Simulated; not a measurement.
# Ag4Eu2, PBE: a self-consistent calculation at fixed positions

Program: an electronic-structure code (development build), plane waves with its own PAW datasets. The cell matches entry 1509793 of the Crystallography Open Database, at 0.965 times its volume per atom.

## Input

Lengths are in Å, energies in eV and positions fractional. Keys for the starting density, mixing and convergence are left out.

```yaml
crystal:
  lattice:
    - [-2.34862886, 3.70009108, 4.03412708]
    - [2.34862886, -3.70009108, 4.03412708]
    - [2.34862886, 3.70009108, -4.03412708]
  atoms:
    - { symbol: Ag, position: [0.89, 0.33, 0.56] }
    - { symbol: Ag, position: [0.27, 0.33, 0.94] }
    - { symbol: Ag, position: [0.11, 0.67, 0.44] }
    - { symbol: Ag, position: [0.73, 0.67, 0.06] }
    - { symbol: Eu, position: [0.29, 0.04, 0.25] }
    - { symbol: Eu, position: [0.71, 0.96, 0.75] }
kpoints:
  mp_grid: { grid: [4, 5, 5], shift: [0.5, 0.0, 0.0] }
magnetization:
  spin_polarized: true
scf:
  occupations: { method: fermi_dirac }
hamiltonian:
  pseudopotentials: { kind: paw }
  xc: pbe
basis:
  ecutwfc: 420
```

## Result

- Free energy: -47896.9870 eV per cell, -7982.8312 eV per atom (its zero depends on the PAW datasets)
- Energy extrapolated to zero smearing: -47896.8934 eV per cell
- Valence electrons: 110
- k-points at the start of the run: 50
- Spin: collinear
- Total spin moment of the cell: about 14.0 μB

Electrons near each atom are the smooth valence density's integral over a sphere (radii in Å: Ag 1.40, Eu 1.40). The spheres may overlap, only waves up to 11 Å⁻¹ are summed, and the values aren't ionic charges. The spin moments are the program's own, from other spheres that don't overlap.

| Atom | Electrons | Spin moment, μB |
|---|---|---|
| Ag 1 | 18.16 | 0.00 |
| Ag 2 | 18.16 | 0.00 |
| Ag 3 | 18.16 | 0.00 |
| Ag 4 | 18.16 | 0.00 |
| Eu 5 | 14.77 | 6.76 |
| Eu 6 | 14.77 | 6.76 |

Long-wave Fourier components of the smooth valence density, as its integral over the cell times exp(-iG·r), in electrons:

| h k l | d, Å | Re | Im |
|---|---|---|---|
| 0 1 -1 | 5.454 | -14.6 | 0.00 |
| 1 0 0 | 5.454 | 14.6 | 0.00 |
| 0 1 0 | 4.059 | -5.67 | 0.00 |
| 1 0 -1 | 4.059 | -5.68 | 0.00 |
| 1 1 -1 | 4.034 | -11.1 | 0.00 |
| 1 -1 1 | 3.700 | 19.3 | 0.00 |
| 1 1 0 | 2.828 | -23.8 | 0.00 |
| 1 1 -2 | 2.828 | 23.8 | 0.00 |
| 2 0 -1 | 2.828 | -23.8 | 0.00 |
| 0 2 -1 | 2.828 | 23.8 | 0.00 |
| 0 1 -2 | 2.735 | -33.8 | 0.00 |
| 1 0 1 | 2.735 | -33.8 | 0.00 |
| 1 -2 1 | 2.735 | -33.8 | 0.00 |
| 2 -1 0 | 2.735 | -33.8 | 0.00 |

This state isn't known to be the ground state.
